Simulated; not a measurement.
# Si4Ru4Ho4, PBEsol: a self-consistent calculation at fixed positions

Program: an electronic-structure code (development build), plane waves with its own PAW datasets. The cell is a known structure type with other elements put in, at an estimated volume. It was generated, and needn't be a real material.

## Input

Lengths are in Å, energies in eV and positions fractional. Keys for the starting density, mixing and convergence are left out.

```yaml
crystal:
  lattice:
    - [6.673359, 0.0, 0.0]
    - [0.0, 4.113513, 0.0]
    - [0.0, 0.0, 7.343553]
  atoms:
    - { symbol: Si, position: [0.7038, 0.25, 0.3897] }
    - { symbol: Si, position: [0.7962, 0.75, 0.8897] }
    - { symbol: Si, position: [0.2038, 0.25, 0.1103] }
    - { symbol: Si, position: [0.2962, 0.75, 0.6103] }
    - { symbol: Ru, position: [0.343, 0.25, 0.43484] }
    - { symbol: Ru, position: [0.157, 0.75, 0.93484] }
    - { symbol: Ru, position: [0.843, 0.25, 0.06516] }
    - { symbol: Ru, position: [0.657, 0.75, 0.56516] }
    - { symbol: Ho, position: [0.9937, 0.25, 0.6863] }
    - { symbol: Ho, position: [0.5063, 0.75, 0.1863] }
    - { symbol: Ho, position: [0.4937, 0.25, 0.8137] }
    - { symbol: Ho, position: [0.0063, 0.75, 0.3137] }
kpoints:
  mp_grid: { grid: [3, 5, 3], shift: [0.5, 0.0, 0.5] }
magnetization:
  spin_polarized: false
scf:
  occupations: { method: fermi_dirac }
  lower_state_search: "off"
hamiltonian:
  pseudopotentials: { kind: paw }
  xc: pbesol
basis:
  ecutwfc: 420
```

## Result

- Free energy: -70584.0370 eV per cell, -5882.0031 eV per atom (its zero depends on the PAW datasets)
- Energy extrapolated to zero smearing: -70582.7374 eV per cell
- Valence electrons: 164
- k-points at the start of the run: 12
- Spin: not polarised

Electrons near each atom are the smooth valence density's integral over a sphere (radii in Å: Si 1.40, Ru 1.40, Ho 1.40). The spheres may overlap, only waves up to 11 Å⁻¹ are summed, and the values aren't ionic charges.

| Atom | Electrons |
|---|---|
| Si 1 | 3.79 |
| Si 2 | 3.79 |
| Si 3 | 3.79 |
| Si 4 | 3.79 |
| Ru 5 | 15.39 |
| Ru 6 | 15.39 |
| Ru 7 | 15.39 |
| Ru 8 | 15.39 |
| Ho 9 | 19.16 |
| Ho 10 | 19.16 |
| Ho 11 | 19.16 |
| Ho 12 | 19.16 |

Long-wave Fourier components of the smooth valence density, as its integral over the cell times exp(-iG·r), in electrons:

| h k l | d, Å | Re | Im |
|---|---|---|---|
| 1 0 1 | 4.939 | 1.76 | 0.00 |
| 1 0 -1 | 4.939 | 1.76 | 0.00 |
| 0 0 2 | 3.672 | -10.6 | 0.00 |
| 0 1 1 | 3.589 | 33.9 | 0.00 |
| 0 1 -1 | 3.589 | -33.9 | 0.00 |
| 2 0 0 | 3.337 | 36.5 | 0.00 |
| 1 0 2 | 3.217 | 21.7 | 0.00 |
| 1 0 -2 | 3.217 | -21.7 | 0.00 |
| 1 1 1 | 3.161 | 26.5 | 0.00 |
| 1 1 -1 | 3.161 | 26.5 | 0.00 |
| 1 -1 1 | 3.161 | -26.5 | 0.00 |
| 1 -1 -1 | 3.161 | -26.5 | 0.00 |
| 2 0 1 | 3.038 | 8.68 | 0.00 |
| 2 0 -1 | 3.038 | -8.68 | 0.00 |

This state isn't known to be the ground state.
